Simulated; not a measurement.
# Tl2P2Na4, PBE: a self-consistent calculation at fixed positions

Program: an electronic-structure code (development build), plane waves with its own PAW datasets. The cell is a known structure type with other elements put in, then strained and with its atoms displaced. It was generated, and needn't be a real material.

## Input

Lengths are in Å, energies in eV and positions fractional. Keys for the starting density, mixing and convergence are left out.

```yaml
crystal:
  lattice:
    - [4.658308, 3.764201, -0.006741]
    - [4.666734, -3.774667, -0.00138]
    - [0.004964, 0.004071, -5.700894]
  atoms:
    - { symbol: Tl, position: [0.481918, 0.515044, 0.028554] }
    - { symbol: Tl, position: [0.504512, 0.509663, 0.522495] }
    - { symbol: P, position: [0.265687, 0.806982, 0.773286] }
    - { symbol: P, position: [0.778935, 0.229472, 0.216872] }
    - { symbol: Na, position: [0.733157, 0.912584, 0.716759] }
    - { symbol: Na, position: [0.290112, 0.037357, 0.243351] }
    - { symbol: Na, position: [0.90756, 0.678039, 0.260653] }
    - { symbol: Na, position: [0.026882, 0.291655, 0.717032] }
kpoints:
  mp_grid: { grid: [3, 3, 3], shift: [0.0, 0.5, 0.0] }
magnetization:
  spin_polarized: false
scf:
  occupations: { method: fermi_dirac }
  lower_state_search: "off"
hamiltonian:
  pseudopotentials: { kind: paw }
  xc: pbe
total_charge: -1
basis:
  ecutwfc: 420
```

## Result

- Free energy: -30337.5431 eV per cell, -3792.1929 eV per atom (its zero depends on the PAW datasets)
- Energy extrapolated to zero smearing: -30337.4585 eV per cell
- Valence electrons: 73
- k-points at the start of the run: 14
- Spin: not polarised

Electrons near each atom are the smooth valence density's integral over a sphere (radii in Å: Tl 1.40, P 1.39, Na 1.40). The spheres may overlap, only waves up to 11 Å⁻¹ are summed, and the values aren't ionic charges.

| Atom | Electrons |
|---|---|
| Tl 1 | 11.60 |
| Tl 2 | 11.54 |
| P 3 | 4.55 |
| P 4 | 4.45 |
| Na 5 | 8.29 |
| Na 6 | 8.28 |
| Na 7 | 8.31 |
| Na 8 | 8.28 |

Long-wave Fourier components of the smooth valence density, as its integral over the cell times exp(-iG·r), in electrons:

| h k l | d, Å | Re | Im |
|---|---|---|---|
| 0 1 0 | 5.869 | -10.4 | 3.20 |
| 1 0 0 | 5.856 | -9.31 | 2.29 |
| 0 0 1 | 5.701 | -2.23 | -0.71 |
| 1 1 0 | 4.662 | 7.86 | -6.11 |
| 1 0 1 | 4.089 | -5.01 | -1.43 |
| 0 1 -1 | 4.089 | -2.50 | -1.15 |
| 0 1 1 | 4.089 | 2.53 | 1.59 |
| 1 0 -1 | 4.080 | 1.87 | -4.46 |
| 1 -1 0 | 3.769 | 14.9 | 1.50 |
| 1 1 1 | 3.612 | 1.91 | 2.10 |
| 1 1 -1 | 3.606 | 3.36 | -1.39 |
| 1 -1 1 | 3.146 | -25.9 | 0.04 |
| 1 -1 -1 | 3.142 | 23.0 | -2.32 |
| 0 2 0 | 2.934 | 9.48 | -0.36 |

This state isn't known to be the ground state.
